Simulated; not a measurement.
# K4H4O4, PBEsol: a self-consistent calculation at fixed positions

Program: an electronic-structure code (development build), plane waves with its own PAW datasets. The cell is a slab in vacuum. It was generated, and needn't be a real material.

## Input

Lengths are in Å, energies in eV and positions fractional. Keys for the starting density, mixing and convergence are left out.

```yaml
crystal:
  lattice:
    - [5.950488, 0.0, 0.0]
    - [2.448988, 7.49115, 0.0]
    - [0.0, 0.0, 19.24488913]
  atoms:
    - { symbol: K, position: [0.248596, 0.047899, 0.44635427] }
    - { symbol: K, position: [0.268087, 0.434443, 0.55270127] }
    - { symbol: K, position: [0.780759, 0.926303, 0.54997673] }
    - { symbol: K, position: [0.745569, 0.553741, 0.44458729] }
    - { symbol: H, position: [0.692949, 0.235151, 0.42414057] }
    - { symbol: H, position: [0.820638, 0.256948, 0.52981073] }
    - { symbol: H, position: [0.32086, 0.754123, 0.57585943] }
    - { symbol: H, position: [0.209344, 0.727913, 0.47211339] }
    - { symbol: O, position: [0.555702, 0.207473, 0.44972373] }
    - { symbol: O, position: [0.957032, 0.281864, 0.55335601] }
    - { symbol: O, position: [0.457752, 0.775726, 0.54985806] }
    - { symbol: O, position: [0.058175, 0.709351, 0.44535907] }
kpoints:
  mp_grid: { grid: [3, 3, 1], shift: [0.0, 0.5, 0.0] }
magnetization:
  spin_polarized: false
scf:
  occupations: { method: fermi_dirac }
hamiltonian:
  pseudopotentials: { kind: paw }
  xc: pbesol
basis:
  ecutwfc: 420
efield:
  axis: 3
  dipole_correction: true
```

## Result

- Free energy: -8373.2659 eV per cell, -697.7722 eV per atom (its zero depends on the PAW datasets)
- Energy extrapolated to zero smearing: -8373.2659 eV per cell
- Valence electrons: 64
- k-points at the start of the run: 5
- Spin: not polarised

Electrons near each atom are the smooth valence density's integral over a sphere (radii in Å: K 1.40, H 0.66, O 0.95). The spheres may overlap, only waves up to 11 Å⁻¹ are summed, and the values aren't ionic charges.

| Atom | Electrons |
|---|---|
| K 1 | 7.84 |
| K 2 | 7.84 |
| K 3 | 7.84 |
| K 4 | 7.84 |
| H 5 | 0.92 |
| H 6 | 0.99 |
| H 7 | 0.96 |
| H 8 | 0.82 |
| O 9 | 5.68 |
| O 10 | 5.71 |
| O 11 | 5.69 |
| O 12 | 5.63 |

Long-wave Fourier components of the smooth valence density, as its integral over the cell times exp(-iG·r), in electrons:

| h k l | d, Å | Re | Im |
|---|---|---|---|
| 0 0 1 | 19.245 | -59.8 | -0.38 |
| 0 0 2 | 9.622 | 48.1 | 0.60 |
| 0 1 0 | 7.491 | -0.32 | 0.67 |
| 0 1 1 | 6.981 | 0.18 | -0.84 |
| 0 1 -1 | 6.981 | 0.27 | -0.42 |
| 0 0 3 | 6.415 | -31.4 | -0.58 |
| 0 1 2 | 5.911 | 0.10 | 0.89 |
| 0 1 -2 | 5.911 | -0.06 | 0.13 |
| 1 0 0 | 5.656 | 0.39 | -0.19 |
| 1 0 1 | 5.426 | 0.02 | 0.36 |
| 1 0 -1 | 5.426 | -0.69 | -0.03 |
| 1 1 0 | 5.391 | -3.36 | -0.02 |
| 1 1 1 | 5.191 | 2.56 | 0.04 |
| 1 1 -1 | 5.191 | 3.74 | -0.14 |

This state isn't known to be the ground state.
